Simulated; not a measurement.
# H8Ge8Ga8Sr8, r2SCAN: a self-consistent calculation at fixed positions

Program: an electronic-structure code (development build), plane waves with its own PAW datasets. The cell is a crystal's, with a point defect. It was generated, and needn't be a real material.

## Input

Lengths are in Å, energies in eV and positions fractional. Keys for the starting density, mixing and convergence are left out.

```yaml
crystal:
  lattice:
    - [4.230905, 7.417069, -0.085715]
    - [-4.282549, 7.446886, -0.009935]
    - [-0.089518, -0.065235, 10.023206]
  atoms:
    - { symbol: H, position: [0.836359, 0.324375, 0.471744] }
    - { symbol: H, position: [0.849094, 0.820278, 0.450576] }
    - { symbol: H, position: [0.331859, 0.34584, 0.448139] }
    - { symbol: H, position: [0.31043, 0.335424, 0.983572] }
    - { symbol: H, position: [0.329904, 0.84548, 0.438763] }
    - { symbol: H, position: [0.327113, 0.838596, 0.956249] }
    - { symbol: H, position: [0.821854, 0.319165, 0.945958] }
    - { symbol: H, position: [0.825727, 0.819137, 0.961312] }
    - { symbol: Ge, position: [0.682714, 0.167901, 0.213836] }
    - { symbol: Ge, position: [0.659865, 0.651263, 0.225181] }
    - { symbol: Ge, position: [0.158813, 0.189134, 0.21011] }
    - { symbol: Ga, position: [0.150773, 0.149997, 0.713513] }
    - { symbol: Ge, position: [0.163959, 0.659867, 0.20267] }
    - { symbol: Ge, position: [0.176059, 0.658764, 0.739162] }
    - { symbol: Ge, position: [0.645075, 0.170863, 0.709756] }
    - { symbol: Ge, position: [0.645118, 0.674699, 0.71848] }
    - { symbol: Sr, position: [0.984303, 0.984499, 0.016405] }
    - { symbol: Sr, position: [0.995335, 0.504256, 0.999056] }
    - { symbol: Sr, position: [0.476423, 0.016842, 0.997772] }
    - { symbol: Sr, position: [0.511214, 0.965154, 0.508368] }
    - { symbol: Sr, position: [0.494782, 0.511583, 0.003862] }
    - { symbol: Sr, position: [0.511769, 0.489174, 0.502107] }
    - { symbol: Sr, position: [0.008618, 0.003256, 0.49828] }
    - { symbol: Sr, position: [0.985144, 0.49877, 0.489986] }
    - { symbol: Ge, position: [0.320259, 0.339477, 0.256798] }
    - { symbol: Ga, position: [0.319395, 0.865146, 0.26615] }
    - { symbol: Ga, position: [0.841634, 0.325201, 0.285671] }
    - { symbol: Ga, position: [0.830211, 0.337179, 0.780376] }
    - { symbol: Ga, position: [0.837982, 0.846007, 0.2897] }
    - { symbol: Ga, position: [0.850458, 0.829562, 0.773019] }
    - { symbol: Ga, position: [0.321911, 0.350637, 0.774045] }
    - { symbol: Ga, position: [0.330455, 0.837511, 0.79095] }
kpoints:
  mp_grid: { grid: [3, 3, 2], shift: [0.0, 0.0, 0.5] }
magnetization:
  spin_polarized: false
scf:
  occupations: { method: fermi_dirac }
  lower_state_search: "off"
hamiltonian:
  pseudopotentials: { kind: paw }
  xc: r2scan
basis:
  ecutwfc: 500
```

## Result

- Free energy: -93328.4008 eV per cell, -2916.5125 eV per atom (its zero depends on the PAW datasets)
- Energy extrapolated to zero smearing: -93328.3519 eV per cell
- Valence electrons: 304
- k-points at the start of the run: 9
- Spin: not polarised

Electrons near each atom are the smooth valence density's integral over a sphere (radii in Å: H 0.66, Ge 1.40, Ga 1.40, Sr 1.40). The spheres may overlap, only waves up to 11 Å⁻¹ are summed, and the values aren't ionic charges.

| Atom | Electrons |
|---|---|
| H 1 | 0.68 |
| H 2 | 0.71 |
| H 3 | 0.63 |
| H 4 | 0.65 |
| H 5 | 0.69 |
| H 6 | 0.70 |
| H 7 | 0.69 |
| H 8 | 0.67 |
| Ge 9 | 13.04 |
| Ge 10 | 12.98 |
| Ge 11 | 13.16 |
| Ga 12 | 12.13 |
| Ge 13 | 13.07 |
| Ge 14 | 13.15 |
| Ge 15 | 12.99 |
| Ge 16 | 13.06 |
| Sr 17 | 8.04 |
| Sr 18 | 8.08 |
| Sr 19 | 8.05 |
| Sr 20 | 8.05 |
| Sr 21 | 8.06 |
| Sr 22 | 8.03 |
| Sr 23 | 8.07 |
| Sr 24 | 8.03 |
| Ge 25 | 13.00 |
| Ga 26 | 12.13 |
| Ga 27 | 12.23 |
| Ga 28 | 12.20 |
| Ga 29 | 12.21 |
| Ga 30 | 12.04 |
| Ga 31 | 12.12 |
| Ga 32 | 12.35 |

Long-wave Fourier components of the smooth valence density, as the integral over the cell of the density times exp(-iG·r), in electrons:

| h k l | d, Å | Re | Im |
|---|---|---|---|
| 0 0 1 | 10.021 | 4.24 | -2.64 |
| 1 1 0 | 7.431 | 3.72 | -1.62 |
| 0 1 0 | 7.410 | -2.13 | -0.66 |
| 1 0 0 | 7.364 | 2.72 | -2.47 |
| 1 1 -1 | 6.007 | 1.95 | 2.19 |
| 1 0 -1 | 5.997 | 0.20 | -3.44 |
| 0 1 1 | 5.984 | -9.14 | 1.14 |
| 1 1 1 | 5.932 | 0.36 | 7.20 |
| 0 1 -1 | 5.932 | 3.59 | 1.64 |
| 1 0 1 | 5.873 | 0.80 | -14.3 |
| 0 0 2 | 5.011 | -108 | -7.03 |
| 1 2 0 | 4.295 | 1.77 | -2.75 |
| 2 1 0 | 4.269 | 1.91 | 8.84 |
| 1 -1 0 | 4.256 | 0.43 | 2.77 |

This state isn't known to be the ground state.
